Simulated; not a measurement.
# YPb3, revPBE: a self-consistent calculation at fixed positions

Program: an electronic-structure code (development build), plane waves with its own PAW datasets. The cell is strained, with displaced atoms. It was generated, and needn't be a real material.

## Input

Lengths are in Å, energies in eV and positions fractional. Keys for the starting density, mixing and convergence are left out.

```yaml
crystal:
  lattice:
    - [4.810605, 0.000568, 0.000756]
    - [0.000568, 4.810353, -0.000401]
    - [0.000756, -0.000401, 4.809896]
  atoms:
    - { symbol: "Y", position: [0.9966, 0.987467, 0.004002] }
    - { symbol: Pb, position: [0.975794, 0.489955, 0.506502] }
    - { symbol: Pb, position: [0.452201, 0.985044, 0.528613] }
    - { symbol: Pb, position: [0.505653, 0.494121, 0.00594] }
kpoints:
  mp_grid: { grid: [4, 4, 4], shift: [0.5, 0.5, 0.5] }
magnetization:
  spin_polarized: false
scf:
  occupations: { method: fermi_dirac, width: 0.022 }
  lower_state_search: "off"
hamiltonian:
  pseudopotentials: { kind: paw }
  xc: revpbe
basis:
  ecutwfc: 420
```

## Result

- Free energy: -39606.2623 eV per cell, -9901.5656 eV per atom (its zero depends on the PAW datasets)
- Energy extrapolated to zero smearing: -39606.2619 eV per cell
- Valence electrons: 53
- k-points at the start of the run: 32
- Spin: not polarised

Electrons near each atom are the smooth valence density's integral over a sphere (radii in Å: Y 1.40, Pb 1.40). The spheres may overlap, only waves up to 11 Å⁻¹ are summed, and the values aren't ionic charges.

| Atom | Electrons |
|---|---|
| Y 1 | 8.83 |
| Pb 2 | 12.08 |
| Pb 3 | 12.09 |
| Pb 4 | 12.08 |

Long-wave Fourier components of the smooth valence density, as its integral over the cell times exp(-iG·r), in electrons:

| h k l | d, Å | Re | Im |
|---|---|---|---|
| 1 0 0 | 4.811 | -2.50 | -1.00 |
| 0 1 0 | 4.810 | -2.89 | 0.55 |
| 0 0 1 | 4.810 | -2.68 | 1.75 |
| 1 1 0 | 3.402 | -1.76 | -4.45 |
| 1 0 1 | 3.402 | -2.55 | 0.67 |
| 0 1 -1 | 3.402 | -2.31 | -1.43 |
| 1 -1 0 | 3.401 | -2.39 | -3.44 |
| 0 1 1 | 3.401 | -2.55 | 1.25 |
| 1 0 -1 | 3.401 | -3.37 | 2.50 |
| 1 1 1 | 2.778 | 25.0 | 2.76 |
| 1 -1 1 | 2.777 | 25.2 | -0.63 |
| 1 1 -1 | 2.777 | 23.9 | 6.30 |
| 1 -1 -1 | 2.777 | 24.7 | 3.06 |
| 2 0 0 | 2.405 | 19.7 | 4.69 |

This state isn't known to be the ground state.
